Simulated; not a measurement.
# O6Pb2Ti2, r2SCAN +U: a self-consistent calculation at fixed positions

Program: an electronic-structure code (development build), plane waves with its own PAW datasets. The cell matches entry 1521255 of the Crystallography Open Database, at 1.000 times its volume per atom.

## Input

Lengths are in Å, energies in eV and positions fractional. Keys for the starting density, mixing and convergence are left out.

```yaml
crystal:
  lattice:
    - [7.8078, 0.0, 0.0]
    - [0.0, 3.9039, 0.0]
    - [0.0, 0.0, 4.1348]
  atoms:
    - { symbol: O, position: [0.25, 0.0, 0.613] }
    - { symbol: O, position: [0.75, 0.0, 0.613] }
    - { symbol: O, position: [0.0, 0.5, 0.613] }
    - { symbol: O, position: [0.5, 0.5, 0.613] }
    - { symbol: O, position: [0.25, 0.5, 0.1339] }
    - { symbol: O, position: [0.75, 0.5, 0.1339] }
    - { symbol: Pb, position: [0.0, 0.0, 0.0] }
    - { symbol: Pb, position: [0.5, 0.0, 0.0] }
    - { symbol: Ti, position: [0.25, 0.5, 0.5281], spin: 1.0 }
    - { symbol: Ti, position: [0.75, 0.5, 0.5281], spin: 1.0 }
kpoints:
  mp_grid: { grid: [3, 5, 4], shift: [0.0, 0.5, 0.0] }
magnetization:
  spin_polarized: true
scf:
  occupations: { method: fermi_dirac }
hamiltonian:
  pseudopotentials: { kind: paw }
  xc: r2scan
  hubbard:
    projectors: all-electron-ortho-atomic
    sites: [{ species: Ti, l: d, u_eff: 1.93 }]
basis:
  ecutwfc: 500
```

## Result

- Free energy: -32267.9418 eV per cell, -3226.7942 eV per atom (its zero depends on the PAW datasets)
- Energy extrapolated to zero smearing: -32267.9418 eV per cell
- Valence electrons: 88
- k-points at the start of the run: 18
- Spin: collinear, with every site's spin moment under 0.01 μB

Electrons near each atom are the smooth valence density's integral over a sphere (radii in Å: O 0.95, Pb 1.40, Ti 1.40). The spheres may overlap, only waves up to 11 Å⁻¹ are summed, and the values aren't ionic charges.

| Atom | Electrons |
|---|---|
| O 1 | 5.76 |
| O 2 | 5.76 |
| O 3 | 5.76 |
| O 4 | 5.76 |
| O 5 | 5.85 |
| O 6 | 5.85 |
| Pb 7 | 11.82 |
| Pb 8 | 11.82 |
| Ti 9 | 12.45 |
| Ti 10 | 12.45 |

Long-wave Fourier components of the smooth valence density, as its integral over the cell times exp(-iG·r), in electrons:

| h k l | d, Å | Re | Im |
|---|---|---|---|
| 0 0 1 | 4.135 | -6.98 | 8.82 |
| 0 1 0 | 3.904 | -8.62 | 0.00 |
| 2 0 0 | 3.904 | -8.62 | 0.00 |
| 0 1 1 | 2.839 | 21.8 | 4.08 |
| 0 1 -1 | 2.839 | 21.8 | -4.08 |
| 2 0 1 | 2.839 | 21.8 | 4.08 |
| 2 0 -1 | 2.839 | 21.8 | -4.08 |
| 2 1 0 | 2.760 | 18.4 | 0.00 |
| 2 -1 0 | 2.760 | 18.4 | 0.00 |
| 2 1 1 | 2.296 | 15.5 | -13.1 |
| 2 1 -1 | 2.296 | 15.5 | 13.1 |
| 2 -1 1 | 2.296 | 15.5 | -13.1 |
| 2 -1 -1 | 2.296 | 15.5 | 13.1 |
| 0 0 2 | 2.067 | 19.5 | -22.5 |

This state isn't known to be the ground state.
